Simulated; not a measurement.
# Cr4N4O12, PBE +U: a self-consistent calculation at fixed positions

Program: an electronic-structure code (development build), plane waves with its own PAW datasets. The cell is a known structure type with other elements put in, at an estimated volume. It was generated, and needn't be a real material.

## Input

Lengths are in Å, energies in eV and positions fractional. Keys for the starting density, mixing and convergence are left out.

```yaml
crystal:
  lattice:
    - [4.47422592, 0.0, 0.0]
    - [-2.23711246, 3.87479385, 0.0]
    - [-4.47422491, 2.58318852, 8.7067124]
  atoms:
    - { symbol: Cr, position: [0.0, 0.0, 0.0], spin: 3.0 }
    - { symbol: Cr, position: [0.0, 0.0, 0.5], spin: -3.0 }
    - { symbol: Cr, position: [0.5, 0.5, 0.25], spin: 3.0 }
    - { symbol: Cr, position: [0.5, 0.5, 0.75], spin: -3.0 }
    - { symbol: "N", position: [0.25, 0.75, 0.375] }
    - { symbol: "N", position: [0.25, 0.75, 0.875] }
    - { symbol: "N", position: [0.75, 0.25, 0.125] }
    - { symbol: "N", position: [0.75, 0.25, 0.625] }
    - { symbol: O, position: [0.5375, 0.75, 0.375] }
    - { symbol: O, position: [0.5375, 0.75, 0.875] }
    - { symbol: O, position: [0.25, 0.0375, 0.375] }
    - { symbol: O, position: [0.25, 0.0375, 0.875] }
    - { symbol: O, position: [0.9625, 0.4625, 0.375] }
    - { symbol: O, position: [0.9625, 0.4625, 0.875] }
    - { symbol: O, position: [0.4625, 0.25, 0.125] }
    - { symbol: O, position: [0.4625, 0.25, 0.625] }
    - { symbol: O, position: [0.75, 0.9625, 0.125] }
    - { symbol: O, position: [0.75, 0.9625, 0.625] }
    - { symbol: O, position: [0.0375, 0.5375, 0.125] }
    - { symbol: O, position: [0.0375, 0.5375, 0.625] }
kpoints:
  mp_grid: { grid: [5, 5, 2], shift: [0.0, 0.0, 0.0] }
magnetization:
  spin_polarized: true
scf:
  occupations: { method: methfessel_paxton, width: 0.032 }
hamiltonian:
  pseudopotentials: { kind: paw }
  xc: pbe
  hubbard:
    projectors: all-electron-ortho-atomic
    sites: [{ species: Cr, l: d, u: 4.37, j: 0.84 }]
total_charge: 2
basis:
  ecutwfc: 420
```

## Result

- Free energy: -21851.6537 eV per cell, -1092.5827 eV per atom (its zero depends on the PAW datasets)
- Energy extrapolated to zero smearing: -21851.6536 eV per cell
- Valence electrons: 146
- k-points at the start of the run: 18
- Spin: collinear
- Total spin moment of the cell: about 0.0 μB

Electrons near each atom are the smooth valence density's integral over a sphere (radii in Å: Cr 1.40, N 1.02, O 0.95). The spheres may overlap, only waves up to 11 Å⁻¹ are summed, and the values aren't ionic charges. The spin moments are the program's own, from other spheres that don't overlap.

| Atom | Electrons | Spin moment, μB |
|---|---|---|
| Cr 1 | 14.32 | 2.30 |
| Cr 2 | 14.32 | -2.30 |
| Cr 3 | 14.32 | 2.30 |
| Cr 4 | 14.32 | -2.30 |
| N 5 | 6.51 | 0.00 |
| N 6 | 6.51 | 0.00 |
| N 7 | 6.48 | -0.17 |
| N 8 | 6.48 | 0.17 |
| O 9 | 6.08 | 0.00 |
| O 10 | 6.08 | 0.00 |
| O 11 | 6.08 | 0.00 |
| O 12 | 6.08 | 0.00 |
| O 13 | 6.08 | 0.00 |
| O 14 | 6.08 | 0.00 |
| O 15 | 6.07 | -0.04 |
| O 16 | 6.07 | 0.04 |
| O 17 | 6.07 | -0.04 |
| O 18 | 6.07 | 0.04 |
| O 19 | 6.07 | -0.04 |
| O 20 | 6.07 | 0.04 |

Long-wave Fourier components of the smooth valence density, as its integral over the cell times exp(-iG·r), in electrons:

| h k l | d, Å | Re | Im |
|---|---|---|---|
| 0 0 2 | 4.353 | 0.00 | 0.09 |
| 0 1 0 | 3.715 | 0.00 | 0.04 |
| 1 0 0 | 3.715 | 0.00 | -0.04 |
| 1 -1 -2 | 3.715 | 0.00 | 0.04 |
| 0 1 2 | 3.332 | 16.5 | 0.00 |
| 1 0 -2 | 3.332 | 16.5 | 0.00 |
| 1 -1 0 | 3.332 | 16.5 | 0.00 |
| 0 1 -2 | 2.497 | 50.4 | 0.00 |
| 1 0 2 | 2.497 | 50.4 | 0.00 |
| 1 -1 -4 | 2.497 | 50.4 | 0.00 |
| 1 1 0 | 2.237 | 19.9 | -0.03 |
| 1 -2 -2 | 2.237 | 19.9 | -0.03 |
| 2 -1 -2 | 2.237 | 19.9 | 0.03 |
| 0 0 4 | 2.177 | -18.8 | 0.00 |

This state isn't known to be the ground state.
